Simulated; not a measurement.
# Pt5Ca, r2SCAN: a self-consistent calculation at fixed positions

Program: an electronic-structure code (development build), plane waves with its own PAW datasets. The cell is a known structure type with other elements put in, at an estimated volume. It was generated, and needn't be a real material.

## Input

Lengths are in Å, energies in eV and positions fractional. Keys for the starting density, mixing and convergence are left out.

```yaml
crystal:
  lattice:
    - [5.38224, 0.0, 0.0]
    - [-2.69112, 4.661158, 0.0]
    - [0.0, 0.0, 4.352065]
  atoms:
    - { symbol: Pt, position: [0.5, 0.0, 0.5] }
    - { symbol: Pt, position: [0.5, 0.5, 0.5] }
    - { symbol: Pt, position: [0.0, 0.5, 0.5] }
    - { symbol: Pt, position: [0.3333, 0.6667, 0.0] }
    - { symbol: Pt, position: [0.6666, 0.3333, 0.0] }
    - { symbol: Ca, position: [0.0, 0.0, 0.0] }
kpoints:
  mp_grid: { grid: [4, 4, 4], shift: [0.0, 0.0, 0.0] }
magnetization:
  spin_polarized: false
scf:
  occupations: { method: gaussian, width: 0.218 }
  lower_state_search: "off"
hamiltonian:
  pseudopotentials: { kind: paw }
  xc: r2scan
basis:
  ecutwfc: 500
```

## Result

- Free energy: -64509.1053 eV per cell, -10751.5176 eV per atom (its zero depends on the PAW datasets)
- Energy extrapolated to zero smearing: -64509.0548 eV per cell
- Valence electrons: 100
- k-points at the start of the run: 21
- Spin: not polarised

Electrons near each atom are the smooth valence density's integral over a sphere (radii in Å: Pt 1.40, Ca 1.40). The spheres may overlap, only waves up to 11 Å⁻¹ are summed, and the values aren't ionic charges.

| Atom | Electrons |
|---|---|
| Pt 1 | 17.15 |
| Pt 2 | 17.15 |
| Pt 3 | 17.15 |
| Pt 4 | 17.12 |
| Pt 5 | 17.12 |
| Ca 6 | 8.38 |

Long-wave Fourier components of the smooth valence density, as its integral over the cell times exp(-iG·r), in electrons:

| h k l | d, Å | Re | Im |
|---|---|---|---|
| 0 1 0 | 4.661 | -21.4 | 0.00 |
| 1 0 0 | 4.661 | -21.4 | 0.00 |
| 1 -1 0 | 4.661 | -21.4 | 0.00 |
| 0 0 1 | 4.352 | -6.69 | 0.00 |
| 0 1 1 | 3.181 | 5.79 | 0.00 |
| 0 1 -1 | 3.181 | 5.79 | 0.00 |
| 1 0 1 | 3.181 | 5.78 | 0.00 |
| 1 0 -1 | 3.181 | 5.78 | 0.00 |
| 1 -1 1 | 3.181 | 5.78 | 0.00 |
| 1 -1 -1 | 3.181 | 5.78 | 0.00 |
| 1 1 0 | 2.691 | 14.5 | 0.01 |
| 1 -2 0 | 2.691 | 14.5 | 0.01 |
| 2 -1 0 | 2.691 | 14.5 | 0.01 |
| 0 2 0 | 2.331 | 20.5 | 0.00 |

This state isn't known to be the ground state.
